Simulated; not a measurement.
# Ti4O8Mn2, PBE +U: a self-consistent calculation at fixed positions

Program: an electronic-structure code (development build), plane waves with its own PAW datasets. The cell is a known structure type with other elements put in, at an estimated volume. It was generated, and needn't be a real material.

## Input

Lengths are in Å, energies in eV and positions fractional. Keys for the starting density, mixing and convergence are left out.

```yaml
crystal:
  lattice:
    - [0.0, 4.22296965, 4.22296965]
    - [4.22296965, 0.0, 4.22296965]
    - [4.22296965, 4.22296965, 0.0]
  atoms:
    - { symbol: Ti, position: [0.625, 0.625, 0.625], spin: -1.0 }
    - { symbol: Ti, position: [0.125, 0.625, 0.625], spin: -1.0 }
    - { symbol: Ti, position: [0.625, 0.625, 0.125], spin: -1.0 }
    - { symbol: Ti, position: [0.625, 0.125, 0.625], spin: -1.0 }
    - { symbol: O, position: [0.38, 0.38, 0.38], spin: 0.0 }
    - { symbol: O, position: [0.39, 0.87, 0.87], spin: 0.0 }
    - { symbol: O, position: [0.38, 0.38, 0.86], spin: 0.0 }
    - { symbol: O, position: [0.87, 0.39, 0.87], spin: 0.0 }
    - { symbol: O, position: [0.86, 0.38, 0.38], spin: 0.0 }
    - { symbol: O, position: [0.87, 0.87, 0.87], spin: 0.0 }
    - { symbol: O, position: [0.38, 0.86, 0.38], spin: 0.0 }
    - { symbol: O, position: [0.87, 0.87, 0.39], spin: 0.0 }
    - { symbol: Mn, position: [0.0, 0.0, 0.0], spin: 4.5 }
    - { symbol: Mn, position: [0.25, 0.25, 0.25], spin: 4.5 }
kpoints:
  mp_grid: { grid: [4, 4, 4], shift: [0.0, 0.0, 0.0] }
magnetization:
  spin_polarized: true
scf:
  occupations: { method: fermi_dirac }
hamiltonian:
  pseudopotentials: { kind: paw }
  xc: pbe
  hubbard:
    projectors: all-electron-ortho-atomic
    sites:
      - { species: Mn, l: d, u_eff: 4.55 }
      - { species: Ti, l: d, u_eff: 1.46 }
basis:
  ecutwfc: 420
```

## Result

- Free energy: -22342.2542 eV per cell, -1595.8753 eV per atom (its zero depends on the PAW datasets)
- Energy extrapolated to zero smearing: -22342.1946 eV per cell
- Valence electrons: 126
- k-points at the start of the run: 36 (the crystal's symmetry wasn't imposed)
- Spin: collinear
- Total spin moment of the cell: about 6.1 μB

Electrons near each atom are the smooth valence density's integral over a sphere (radii in Å: Ti 1.40, O 0.95, Mn 1.40). The spheres may overlap, only waves up to 11 Å⁻¹ are summed, and the values aren't ionic charges. The spin moments are the program's own, from other spheres that don't overlap.

| Atom | Electrons | Spin moment, μB |
|---|---|---|
| Ti 1 | 11.47 | -0.58 |
| Ti 2 | 11.47 | -0.63 |
| Ti 3 | 11.47 | -0.58 |
| Ti 4 | 11.47 | -0.58 |
| O 5 | 5.80 | 0.02 |
| O 6 | 5.80 | 0.02 |
| O 7 | 5.80 | 0.02 |
| O 8 | 5.80 | 0.02 |
| O 9 | 5.80 | 0.02 |
| O 10 | 5.80 | 0.02 |
| O 11 | 5.80 | 0.02 |
| O 12 | 5.80 | 0.02 |
| Mn 13 | 15.14 | 3.76 |
| Mn 14 | 15.14 | 3.76 |

Long-wave Fourier components of the smooth valence density, as its integral over the cell times exp(-iG·r), in electrons:

| h k l | d, Å | Re | Im |
|---|---|---|---|
| 0 0 1 | 4.876 | -2.28 | 2.28 |
| 0 1 0 | 4.876 | -2.28 | 2.28 |
| 1 0 0 | 4.876 | -2.25 | 2.25 |
| 1 1 1 | 4.876 | -2.28 | -2.28 |
| 0 1 -1 | 2.986 | 20.8 | 0.00 |
| 1 0 -1 | 2.986 | 20.8 | 0.00 |
| 1 1 2 | 2.986 | 20.8 | 0.00 |
| 1 2 1 | 2.986 | 20.8 | 0.00 |
| 1 -1 0 | 2.986 | 20.8 | 0.00 |
| 2 1 1 | 2.986 | 20.8 | 0.00 |
| 0 1 2 | 2.546 | 17.9 | 17.9 |
| 0 2 1 | 2.546 | 17.9 | 17.9 |
| 1 0 2 | 2.546 | 17.9 | 17.9 |
| 1 1 -1 | 2.546 | 17.9 | -17.9 |

This state isn't known to be the ground state.
